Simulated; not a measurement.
# PN, a composed functional: a self-consistent calculation at fixed positions

Program: an electronic-structure code (development build), plane waves with its own PAW datasets. The system is an isolated atom, molecule or cluster in a periodic box.

## Input

Lengths are in Å, energies in eV and positions fractional. Keys for the starting density, mixing and convergence are left out.

```yaml
crystal:
  lattice:
    - [10.076769, 0.0, 0.0]
    - [0.0, 10.845145, 0.0]
    - [0.0, 0.0, 9.721816]
  atoms:
    - { symbol: P, position: [0.515904453, 0.440244585, 0.515726376], spin: 2.0 }
    - { symbol: "N", position: [0.484095547, 0.559755415, 0.484273624] }
kpoints:
  mp_grid: { grid: [1, 1, 1], shift: [0.0, 0.0, 0.0] }
magnetization:
  spin_polarized: true
scf:
  occupations: { method: fermi_dirac, width: 0.0984 }
hamiltonian:
  pseudopotentials: { kind: paw }
  xc: { exchange: rpbe, correlation: lyp }
basis:
  ecutwfc: 420
```

## Result

- Free energy: -1144.0368 eV per cell, -572.0184 eV per atom (its zero depends on the PAW datasets)
- Energy extrapolated to zero smearing: -1144.0368 eV per cell
- Valence electrons: 10
- k-points at the start of the run: 1
- Spin: collinear, with every site's spin moment under 0.01 μB

Electrons near each atom are the smooth valence density's integral over a sphere (radii in Å: P 1.39, N 1.02). The spheres may overlap, only waves up to 11 Å⁻¹ are summed, and the values aren't ionic charges.

| Atom | Electrons |
|---|---|
| P 1 | 5.73 |
| N 2 | 5.07 |

Long-wave Fourier components of the smooth valence density, as its integral over the cell times exp(-iG·r), in electrons:

| h k l | d, Å | Re | Im |
|---|---|---|---|
| 0 1 0 | 10.845 | -8.75 | 0.37 |
| 1 0 0 | 10.077 | -9.32 | -0.10 |
| 0 0 1 | 9.722 | -9.28 | -0.10 |
| 1 1 0 | 7.382 | 8.51 | -0.31 |
| 1 -1 0 | 7.382 | 7.82 | 0.53 |
| 0 1 1 | 7.239 | 8.47 | -0.31 |
| 0 1 -1 | 7.239 | 7.79 | -0.53 |
| 1 0 1 | 6.997 | 8.56 | 0.23 |
| 1 0 -1 | 6.997 | 8.75 | 0.00 |
| 1 1 1 | 5.879 | -8.16 | 0.22 |
| 1 1 -1 | 5.879 | -7.68 | 0.46 |
| 1 -1 1 | 5.879 | -6.89 | -0.69 |
| 1 -1 -1 | 5.879 | -7.68 | -0.46 |
| 0 2 0 | 5.423 | 5.77 | -0.92 |

This state isn't known to be the ground state.
